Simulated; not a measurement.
# Cm2Cl6, r2SCAN: a self-consistent calculation at fixed positions

Program: an electronic-structure code (development build), plane waves with its own PAW datasets. The cell is strained, with displaced atoms. It was generated, and needn't be a real material.

## Input

Lengths are in Å, energies in eV and positions fractional. Keys for the starting density, mixing and convergence are left out.

```yaml
crystal:
  lattice:
    - [3.83117, 6.73241, 0.142706]
    - [-3.800039, 6.714437, 0.058118]
    - [0.048004, 0.0658, 4.241242]
  atoms:
    - { symbol: Cm, position: [0.323333, 0.322641, 0.246115] }
    - { symbol: Cm, position: [0.659093, 0.655096, 0.752601] }
    - { symbol: Cl, position: [0.36872, 0.885057, 0.215487] }
    - { symbol: Cl, position: [0.100781, 0.314398, 0.731009] }
    - { symbol: Cl, position: [0.721947, 0.392956, 0.217464] }
    - { symbol: Cl, position: [0.636046, 0.09395, 0.796457] }
    - { symbol: Cl, position: [0.934291, 0.655428, 0.225157] }
    - { symbol: Cl, position: [0.298286, 0.595479, 0.759941] }
kpoints:
  mp_grid: { grid: [3, 3, 4], shift: [0.5, 0.5, 0.5] }
magnetization:
  spin_polarized: false
scf:
  occupations: { method: fermi_dirac, width: 0.0227 }
hamiltonian:
  pseudopotentials: { kind: paw }
  xc: r2scan
basis:
  ecutwfc: 500
```

## Result

- Free energy: -38906.5803 eV per cell, -4863.3225 eV per atom (its zero depends on the PAW datasets)
- Energy extrapolated to zero smearing: -38906.5605 eV per cell
- Valence electrons: 78
- k-points at the start of the run: 18
- Spin: not polarised

Electrons near each atom are the smooth valence density's integral over a sphere (radii in Å: Cm 1.40, Cl 1.28). The spheres may overlap, only waves up to 11 Å⁻¹ are summed, and the values aren't ionic charges.

| Atom | Electrons |
|---|---|
| Cm 1 | 15.22 |
| Cm 2 | 15.20 |
| Cl 3 | 6.21 |
| Cl 4 | 6.28 |
| Cl 5 | 6.25 |
| Cl 6 | 6.19 |
| Cl 7 | 6.25 |
| Cl 8 | 6.22 |

Long-wave Fourier components of the smooth valence density, as its integral over the cell times exp(-iG·r), in electrons:

| h k l | d, Å | Re | Im |
|---|---|---|---|
| 1 1 0 | 6.721 | -17.1 | -2.00 |
| 1 0 0 | 6.647 | -15.4 | -1.68 |
| 0 1 0 | 6.624 | -21.2 | -1.32 |
| 0 0 1 | 4.239 | 4.62 | 0.03 |
| 2 1 0 | 3.871 | 11.6 | 4.84 |
| 1 2 0 | 3.857 | 18.5 | 5.09 |
| 1 -1 0 | 3.815 | 11.1 | 0.69 |
| 1 1 1 | 3.636 | 9.98 | 2.70 |
| 1 0 1 | 3.631 | -14.8 | -0.59 |
| 0 1 -1 | 3.578 | 12.0 | 1.06 |
| 0 1 1 | 3.563 | -11.1 | -0.10 |
| 1 1 -1 | 3.537 | -9.22 | -1.56 |
| 1 0 -1 | 3.520 | 11.0 | 3.31 |
| 2 2 0 | 3.361 | -12.9 | -3.62 |

This state isn't known to be the ground state.
